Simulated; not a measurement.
# KCu2Se2, LDA with spin-orbit coupling: a self-consistent calculation at fixed positions

Program: an electronic-structure code (development build), plane waves with its own PAW datasets. The cell is a known structure type with other elements put in, at an estimated volume. It was generated, and needn't be a real material.

## Input

Lengths are in Å, energies in eV and positions fractional. Keys for the starting density, mixing and convergence are left out.

```yaml
crystal:
  lattice:
    - [0.0, 3.954638, 0.0]
    - [3.954638, 0.0, 0.0]
    - [1.977319, 1.977319, -6.784608]
  atoms:
    - { symbol: K, position: [0.0, 0.0, 0.0] }
    - { symbol: Cu, position: [0.75, 0.25, 0.5], spin: 1, spin_axis: [0.26945, 0.26945, -0.92455] }
    - { symbol: Cu, position: [0.25, 0.75, 0.5], spin: 1, spin_axis: [0.26945, 0.26945, -0.92455] }
    - { symbol: Se, position: [0.35429, 0.35429, 0.29142] }
    - { symbol: Se, position: [0.64571, 0.64571, 0.70858] }
kpoints:
  mp_grid: { grid: [5, 5, 3], shift: [0.5, 0.5, 0.5] }
magnetization:
  noncollinear: true
  spin_orbit: true
scf:
  occupations: { method: fermi_dirac, width: 0.0875 }
hamiltonian:
  pseudopotentials: { kind: paw_fr }
  xc: lda
basis:
  ecutwfc: 420
```

## Result

- Free energy: -25377.8978 eV per cell, -5075.5796 eV per atom (its zero depends on the PAW datasets)
- Energy extrapolated to zero smearing: -25377.8586 eV per cell
- Valence electrons: 79
- k-points at the start of the run: 24
- Spin: spinor wavefunctions, with every site's spin moment under 0.01 μB

Electrons near each atom are the smooth valence density's integral over a sphere (radii in Å: K 1.40, Cu 1.40, Se 1.40). The spheres may overlap, only waves up to 11 Å⁻¹ are summed, and the values aren't ionic charges.

| Atom | Electrons |
|---|---|
| K 1 | 7.79 |
| Cu 2 | 18.66 |
| Cu 3 | 18.66 |
| Se 4 | 15.11 |
| Se 5 | 15.11 |

Long-wave Fourier components of the smooth valence density, as its integral over the cell times exp(-iG·r), in electrons:

| h k l | d, Å | Re | Im |
|---|---|---|---|
| 0 0 1 | 6.785 | -35.6 | 0.00 |
| 0 1 0 | 3.797 | -9.14 | 0.00 |
| 0 1 1 | 3.797 | -9.14 | 0.00 |
| 1 0 0 | 3.797 | -9.14 | 0.00 |
| 1 0 1 | 3.797 | -9.14 | 0.00 |
| 0 0 2 | 3.392 | 15.8 | 0.00 |
| 0 1 2 | 2.977 | 24.9 | 0.00 |
| 0 1 -1 | 2.977 | 24.9 | 0.00 |
| 1 0 2 | 2.977 | 24.9 | 0.00 |
| 1 0 -1 | 2.977 | 24.9 | 0.00 |
| 1 1 1 | 2.796 | -2.66 | 0.00 |
| 1 -1 0 | 2.796 | -2.66 | 0.00 |
| 1 1 0 | 2.585 | 26.3 | 0.00 |
| 1 1 2 | 2.585 | 26.3 | 0.00 |

This state isn't known to be the ground state.
